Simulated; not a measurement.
# Li4Be2Si2O8, a composed functional: a self-consistent calculation at fixed positions

Program: an electronic-structure code (development build), plane waves with its own PAW datasets. The cell is a known structure type with other elements put in, at an estimated volume, with no exact symmetry. It was generated, and needn't be a real material.

## Input

Lengths are in Å, energies in eV and positions fractional. Keys for the starting density, mixing and convergence are left out.

```yaml
crystal:
  lattice:
    - [4.70684027, -0.12929863, -0.00396389]
    - [-0.13675764, 4.85446372, 0.12629133]
    - [-0.04070488, 0.15737006, 6.03645613]
  atoms:
    - { symbol: Li, position: [0.987437, 0.140102, 0.577903] }
    - { symbol: Li, position: [0.496884, 0.847175, 0.067312] }
    - { symbol: Li, position: [0.546465, 0.314747, 0.761911] }
    - { symbol: Li, position: [0.978923, 0.723131, 0.246855] }
    - { symbol: Be, position: [0.518503, 0.317451, 0.218361] }
    - { symbol: Be, position: [0.043327, 0.675232, 0.758925] }
    - { symbol: Si, position: [0.954523, 0.173178, 0.995047] }
    - { symbol: Si, position: [0.507001, 0.838956, 0.504105] }
    - { symbol: O, position: [0.366986, 0.1424, 0.046986] }
    - { symbol: O, position: [0.847799, 0.847104, 0.576486] }
    - { symbol: O, position: [0.425061, 0.153708, 0.456064] }
    - { symbol: O, position: [0.900493, 0.819109, 0.923298] }
    - { symbol: O, position: [0.419405, 0.648102, 0.265427] }
    - { symbol: O, position: [0.907403, 0.351083, 0.762281] }
    - { symbol: O, position: [0.883689, 0.334883, 0.203218] }
    - { symbol: O, position: [0.343005, 0.66007, 0.730406] }
kpoints:
  mp_grid: { grid: [4, 4, 3], shift: [0.0, 0.0, 0.0] }
magnetization:
  spin_polarized: false
scf:
  occupations: { method: fermi_dirac, width: 0.0889 }
  lower_state_search: "off"
hamiltonian:
  pseudopotentials: { kind: paw }
  xc: { exchange: r2scan, correlation: pbe }
basis:
  ecutwfc: 500
```

## Result

- Free energy: -6851.5322 eV per cell, -428.2208 eV per atom (its zero depends on the PAW datasets)
- Energy extrapolated to zero smearing: -6851.5322 eV per cell
- Valence electrons: 72
- k-points at the start of the run: 26
- Spin: not polarised

Electrons near each atom are the smooth valence density's integral over a sphere (radii in Å: Li 1.40, Be 1.31, Si 1.40, O 0.95). The spheres may overlap, only waves up to 11 Å⁻¹ are summed, and the values aren't ionic charges.

| Atom | Electrons |
|---|---|
| Li 1 | 5.75 |
| Li 2 | 6.02 |
| Li 3 | 4.17 |
| Li 4 | 3.29 |
| Be 5 | 4.38 |
| Be 6 | 6.15 |
| Si 7 | 6.10 |
| Si 8 | 6.28 |
| O 9 | 5.89 |
| O 10 | 6.00 |
| O 11 | 5.94 |
| O 12 | 5.92 |
| O 13 | 5.89 |
| O 14 | 6.03 |
| O 15 | 5.94 |
| O 16 | 5.95 |

Long-wave Fourier components of the smooth valence density, as the integral over the cell of the density times exp(-iG·r), in electrons:

| h k l | d, Å | Re | Im |
|---|---|---|---|
| 0 0 1 | 6.030 | 1.44 | 2.66 |
| 0 1 0 | 4.844 | 2.46 | 0.80 |
| 1 0 0 | 4.701 | -0.26 | 2.12 |
| 0 1 1 | 3.876 | -3.92 | -1.71 |
| 1 0 -1 | 3.717 | 6.25 | -7.44 |
| 1 0 1 | 3.698 | 0.16 | 6.79 |
| 0 1 -1 | 3.684 | 1.48 | -1.60 |
| 1 -1 0 | 3.471 | -1.87 | 0.91 |
| 1 1 0 | 3.284 | -0.44 | -0.08 |
| 1 -1 -1 | 3.063 | -0.36 | -4.79 |
| 0 0 2 | 3.015 | -4.92 | -5.18 |
| 1 -1 1 | 2.956 | -3.77 | -0.53 |
| 1 1 1 | 2.923 | -6.17 | 0.03 |
| 1 1 -1 | 2.847 | 2.91 | -6.22 |

This state isn't known to be the ground state.
